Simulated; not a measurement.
# CSeH2, r2SCAN: a self-consistent calculation at fixed positions

Program: an electronic-structure code (development build), plane waves with its own PAW datasets. The system is an isolated atom, molecule or cluster in a periodic box.

## Input

Lengths are in Å, energies in eV and positions fractional. Keys for the starting density, mixing and convergence are left out.

```yaml
crystal:
  lattice:
    - [9.040188, 0.0, 0.0]
    - [0.0, 9.643191, 0.0]
    - [0.0, 0.0, 8.179664]
  atoms:
    - { symbol: C, position: [0.480290882, 0.457756264, 0.519665181] }
    - { symbol: Se, position: [0.412409647, 0.617851192, 0.450523864] }
    - { symbol: H, position: [0.592360904, 0.44072117, 0.535755282] }
    - { symbol: H, position: [0.407639096, 0.382148808, 0.549476136] }
kpoints:
  mp_grid: { grid: [1, 1, 1], shift: [0.0, 0.0, 0.0] }
magnetization:
  spin_polarized: false
scf:
  occupations: { method: cold, width: 0.1617 }
  lower_state_search: "off"
hamiltonian:
  pseudopotentials: { kind: paw }
  xc: r2scan
basis:
  ecutwfc: 500
```

## Result

- Free energy: -5759.9217 eV per cell, -1439.9804 eV per atom (its zero depends on the PAW datasets)
- Energy extrapolated to zero smearing: -5759.9217 eV per cell
- Valence electrons: 22
- k-points at the start of the run: 1
- Spin: not polarised

Electrons near each atom are the smooth valence density's integral over a sphere (radii in Å: C 1.06, Se 1.40, H 0.66). The spheres may overlap, only waves up to 11 Å⁻¹ are summed, and the values aren't ionic charges.

| Atom | Electrons |
|---|---|
| C 1 | 4.36 |
| Se 2 | 15.24 |
| H 3 | 0.95 |
| H 4 | 0.98 |

Long-wave Fourier components of the smooth valence density, as its integral over the cell times exp(-iG·r), in electrons:

| h k l | d, Å | Re | Im |
|---|---|---|---|
| 0 1 0 | 9.643 | -16.5 | 8.50 |
| 1 0 0 | 9.040 | -18.2 | -8.43 |
| 0 0 1 | 8.180 | -19.8 | -3.73 |
| 1 1 0 | 6.595 | 18.6 | -0.71 |
| 1 -1 0 | 6.595 | 8.96 | 12.8 |
| 0 1 1 | 6.238 | 18.3 | -5.09 |
| 0 1 -1 | 6.238 | 11.6 | -10.1 |
| 1 0 1 | 6.065 | 14.3 | 10.5 |
| 1 0 -1 | 6.065 | 18.7 | 4.62 |
| 1 1 1 | 5.134 | -18.0 | -2.88 |
| 1 1 -1 | 5.134 | -15.7 | 4.11 |
| 1 -1 1 | 5.134 | -3.83 | -11.9 |
| 1 -1 -1 | 5.134 | -12.4 | -11.0 |
| 0 2 0 | 4.822 | 4.71 | -10.6 |

This state isn't known to be the ground state.
